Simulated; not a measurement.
# VCl2, PBE +U with spin-orbit coupling: a self-consistent calculation at fixed positions

Program: an electronic-structure code (development build), plane waves with its own PAW datasets. The cell is a known structure type with other elements put in, at an estimated volume. It was generated, and needn't be a real material.

## Input

Lengths are in Å, energies in eV and positions fractional. Keys for the starting density, mixing and convergence are left out.

```yaml
crystal:
  lattice:
    - [1.749747, 3.030648, 0.0]
    - [-1.749747, 3.030648, 0.0]
    - [0.0, 0.0, 5.846926]
  atoms:
    - { symbol: V, position: [0.0, 0.0, 0.0], spin: 2, spin_axis: [0.94817, -0.01187, 0.31753] }
    - { symbol: Cl, position: [0.33333, 0.33334, 0.25] }
    - { symbol: Cl, position: [0.66667, 0.66666, 0.75] }
kpoints:
  mp_grid: { grid: [6, 6, 3], shift: [0.0, 0.0, 0.0] }
magnetization:
  noncollinear: true
  spin_orbit: true
scf:
  occupations: { method: fermi_dirac }
hamiltonian:
  pseudopotentials: { kind: paw_fr }
  xc: pbe
  hubbard:
    projectors: all-electron-ortho-atomic
    sites: [{ species: V, l: d, u_eff: 1.7 }]
basis:
  ecutwfc: 420
```

## Result

- Free energy: -5074.2510 eV per cell, -1691.4170 eV per atom (its zero depends on the PAW datasets)
- Energy extrapolated to zero smearing: -5074.2510 eV per cell
- Valence electrons: 27
- k-points at the start of the run: 56
- Spin: spinor wavefunctions
- Total spin moment of the cell: about (2.8, 0.0, 0.9) μB

Electrons near each atom are the smooth valence density's integral over a sphere (radii in Å: V 1.40, Cl 1.28). The spheres may overlap, only waves up to 11 Å⁻¹ are summed, and the values aren't ionic charges. The spin moments are the program's own, under a smooth weight round each atom that overlaps its neighbours', so an atom can show some of a neighbour's spin and they needn't add up to the total.

| Atom | Electrons | Spin moment (x, y, z), μB |
|---|---|---|
| V 1 | 12.00 | 2.28, -0.03, 0.76 |
| Cl 2 | 6.28 | 0.06, 0.00, 0.02 |
| Cl 3 | 6.28 | 0.06, 0.00, 0.02 |

Eigenvalues of the Hubbard occupation matrices (spin and orbital together):

- V 1 3d: 0.03 0.04 0.04 0.13 0.13 0.18 0.18 0.99 0.99 0.99

Long-wave Fourier components of the smooth valence density, as its integral over the cell times exp(-iG·r), in electrons:

| h k l | d, Å | Re | Im |
|---|---|---|---|
| 0 0 1 | 5.847 | 11.2 | 0.00 |
| 1 0 0 | 3.031 | 4.86 | 0.00 |
| 0 1 0 | 3.031 | 4.86 | 0.00 |
| 1 1 0 | 3.031 | 4.86 | 0.00 |
| 0 0 2 | 2.924 | 1.50 | 0.00 |
| 1 0 1 | 2.691 | 2.58 | 0.00 |
| 1 0 -1 | 2.691 | 12.8 | 0.00 |
| 0 1 1 | 2.691 | 2.58 | 0.00 |
| 0 1 -1 | 2.691 | 12.8 | 0.00 |
| 1 1 1 | 2.691 | 12.8 | 0.00 |
| 1 1 -1 | 2.691 | 2.58 | 0.00 |
| 0 1 2 | 2.104 | 7.75 | 0.00 |
| 0 1 -2 | 2.104 | 7.88 | 0.00 |
| 1 0 2 | 2.104 | 7.75 | 0.00 |

This state isn't known to be the ground state.
